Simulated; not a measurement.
# Ni7Ta4, PBE: a self-consistent calculation at fixed positions

Program: an electronic-structure code (development build), plane waves with its own PAW datasets. The cell is a crystal's, with a point defect. It was generated, and needn't be a real material.

## Input

Lengths are in Å, energies in eV and positions fractional. Keys for the starting density, mixing and convergence are left out.

```yaml
crystal:
  lattice:
    - [1.752732, 4.807124, 4.104631]
    - [6.451072, 0.095822, 0.10827]
    - [1.568626, 1.711254, -4.161286]
  atoms:
    - { symbol: Ni, position: [0.129569, 0.067926, 0.515833] }
    - { symbol: Ni, position: [0.203104, 0.582607, 0.531322] }
    - { symbol: Ni, position: [0.648491, 0.339803, 0.013776] }
    - { symbol: Ni, position: [0.351865, 0.195978, 0.003078] }
    - { symbol: Ni, position: [0.364077, 0.63362, 0.973437] }
    - { symbol: Ni, position: [0.814093, 0.413668, 0.547571] }
    - { symbol: Ni, position: [0.832501, 0.926701, 0.509455] }
    - { symbol: Ta, position: [0.012215, 0.995174, 0.983238] }
    - { symbol: Ta, position: [0.99632, 0.495691, 0.94743] }
    - { symbol: Ta, position: [0.497778, 0.238789, 0.521379] }
    - { symbol: Ta, position: [0.467542, 0.763929, 0.431138] }
kpoints:
  mp_grid: { grid: [3, 3, 4], shift: [0.0, 0.0, 0.5] }
magnetization:
  spin_polarized: false
scf:
  occupations: { method: fermi_dirac }
  lower_state_search: "off"
hamiltonian:
  pseudopotentials: { kind: paw }
  xc: pbe
basis:
  ecutwfc: 420
```

## Result

- Free energy: -80605.9317 eV per cell, -7327.8120 eV per atom (its zero depends on the PAW datasets)
- Energy extrapolated to zero smearing: -80605.7815 eV per cell
- Valence electrons: 178
- k-points at the start of the run: 18
- Spin: not polarised

Electrons near each atom are the smooth valence density's integral over a sphere (radii in Å: Ni 1.38, Ta 1.40). The spheres may overlap, only waves up to 11 Å⁻¹ are summed, and the values aren't ionic charges.

| Atom | Electrons |
|---|---|
| Ni 1 | 17.76 |
| Ni 2 | 17.95 |
| Ni 3 | 17.91 |
| Ni 4 | 17.92 |
| Ni 5 | 17.93 |
| Ni 6 | 17.92 |
| Ni 7 | 17.78 |
| Ta 8 | 11.12 |
| Ta 9 | 11.08 |
| Ta 10 | 11.14 |
| Ta 11 | 11.14 |

Long-wave Fourier components of the smooth valence density, as its integral over the cell times exp(-iG·r), in electrons:

| h k l | d, Å | Re | Im |
|---|---|---|---|
| 1 0 0 | 5.957 | 0.41 | -13.7 |
| 0 1 0 | 5.661 | -11.3 | -17.0 |
| 1 1 0 | 5.200 | 29.4 | 5.89 |
| 0 1 1 | 4.356 | -13.5 | -23.7 |
| 0 0 1 | 4.282 | -14.3 | 12.4 |
| 1 0 -1 | 4.157 | -24.0 | -21.2 |
| 1 -1 -1 | 3.571 | -0.92 | -11.3 |
| 1 -1 0 | 3.497 | 1.65 | -8.17 |
| 1 1 1 | 3.464 | 2.55 | 4.24 |
| 2 1 0 | 3.176 | 0.73 | -1.05 |
| 1 1 -1 | 3.167 | 5.80 | 2.04 |
| 1 0 1 | 3.049 | -24.3 | -2.55 |
| 1 2 0 | 3.040 | -14.7 | 12.7 |
| 2 0 0 | 2.978 | -13.1 | 15.8 |

This state isn't known to be the ground state.
